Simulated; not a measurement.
# O8Cd6Sr2, a composed functional: a self-consistent calculation at fixed positions

Program: an electronic-structure code (development build), plane waves with its own PAW datasets. The cell is a known structure type with other elements put in, at an estimated volume. It was generated, and needn't be a real material.

## Input

Lengths are in Å, energies in eV and positions fractional. Keys for the starting density, mixing and convergence are left out.

```yaml
crystal:
  lattice:
    - [5.337319, 0.0, 0.0]
    - [-2.66866, 4.622255, 0.0]
    - [0.0, 0.0, 10.370153]
  atoms:
    - { symbol: O, position: [0.66667, 0.33333, 0.25] }
    - { symbol: O, position: [0.33333, 0.66667, 0.75] }
    - { symbol: Cd, position: [0.0, 0.0, 0.0] }
    - { symbol: Cd, position: [0.0, 0.0, 0.5] }
    - { symbol: O, position: [0.66629, 0.0, 0.0] }
    - { symbol: O, position: [0.33371, 0.33371, 0.5] }
    - { symbol: O, position: [0.0, 0.66629, 0.0] }
    - { symbol: O, position: [0.66629, 0.0, 0.5] }
    - { symbol: O, position: [0.33371, 0.33371, 0.0] }
    - { symbol: O, position: [0.0, 0.66629, 0.5] }
    - { symbol: Sr, position: [0.33333, 0.66667, 0.25] }
    - { symbol: Sr, position: [0.66667, 0.33333, 0.75] }
    - { symbol: Cd, position: [0.33333, 0.66667, 0.57075] }
    - { symbol: Cd, position: [0.33334, 0.66667, 0.92925] }
    - { symbol: Cd, position: [0.66667, 0.33333, 0.07075] }
    - { symbol: Cd, position: [0.66667, 0.33334, 0.42925] }
kpoints:
  mp_grid: { grid: [4, 4, 2], shift: [0.0, 0.0, 0.0] }
magnetization:
  spin_polarized: false
scf:
  occupations: { method: fermi_dirac, width: 0.0557 }
  lower_state_search: "off"
hamiltonian:
  pseudopotentials: { kind: paw }
  xc: { exchange: b88, correlation: lda }
basis:
  ecutwfc: 420
```

## Result

- Free energy: -61759.4866 eV per cell, -3859.9679 eV per atom (its zero depends on the PAW datasets)
- Energy extrapolated to zero smearing: -61759.4818 eV per cell
- Valence electrons: 188
- k-points at the start of the run: 8
- Spin: not polarised

Electrons near each atom are the smooth valence density's integral over a sphere (radii in Å: O 0.95, Cd 1.40, Sr 1.40). The spheres may overlap, only waves up to 11 Å⁻¹ are summed, and the values aren't ionic charges.

| Atom | Electrons |
|---|---|
| O 1 | 5.84 |
| O 2 | 5.84 |
| Cd 3 | 20.52 |
| Cd 4 | 20.52 |
| O 5 | 6.00 |
| O 6 | 6.00 |
| O 7 | 6.00 |
| O 8 | 6.00 |
| O 9 | 6.00 |
| O 10 | 6.00 |
| Sr 11 | 7.89 |
| Sr 12 | 7.89 |
| Cd 13 | 20.07 |
| Cd 14 | 20.07 |
| Cd 15 | 20.07 |
| Cd 16 | 20.07 |

Long-wave Fourier components of the smooth valence density, as its integral over the cell times exp(-iG·r), in electrons:

| h k l | d, Å | Re | Im |
|---|---|---|---|
| 0 0 2 | 5.185 | 85.9 | 0.00 |
| 0 1 0 | 4.622 | -12.5 | 0.00 |
| 1 0 0 | 4.622 | -12.5 | 0.00 |
| 1 -1 0 | 4.622 | -12.5 | 0.00 |
| 0 1 1 | 4.222 | -22.5 | 0.00 |
| 0 1 -1 | 4.222 | 22.5 | 0.00 |
| 1 0 1 | 4.222 | 22.5 | 0.00 |
| 1 0 -1 | 4.222 | -22.5 | 0.00 |
| 1 -1 1 | 4.222 | -22.5 | 0.00 |
| 1 -1 -1 | 4.222 | 22.5 | 0.00 |
| 0 1 2 | 3.450 | 21.1 | 0.00 |
| 0 1 -2 | 3.450 | 21.1 | 0.00 |
| 1 0 2 | 3.450 | 21.1 | 0.00 |
| 1 0 -2 | 3.450 | 21.1 | 0.00 |

This state isn't known to be the ground state.
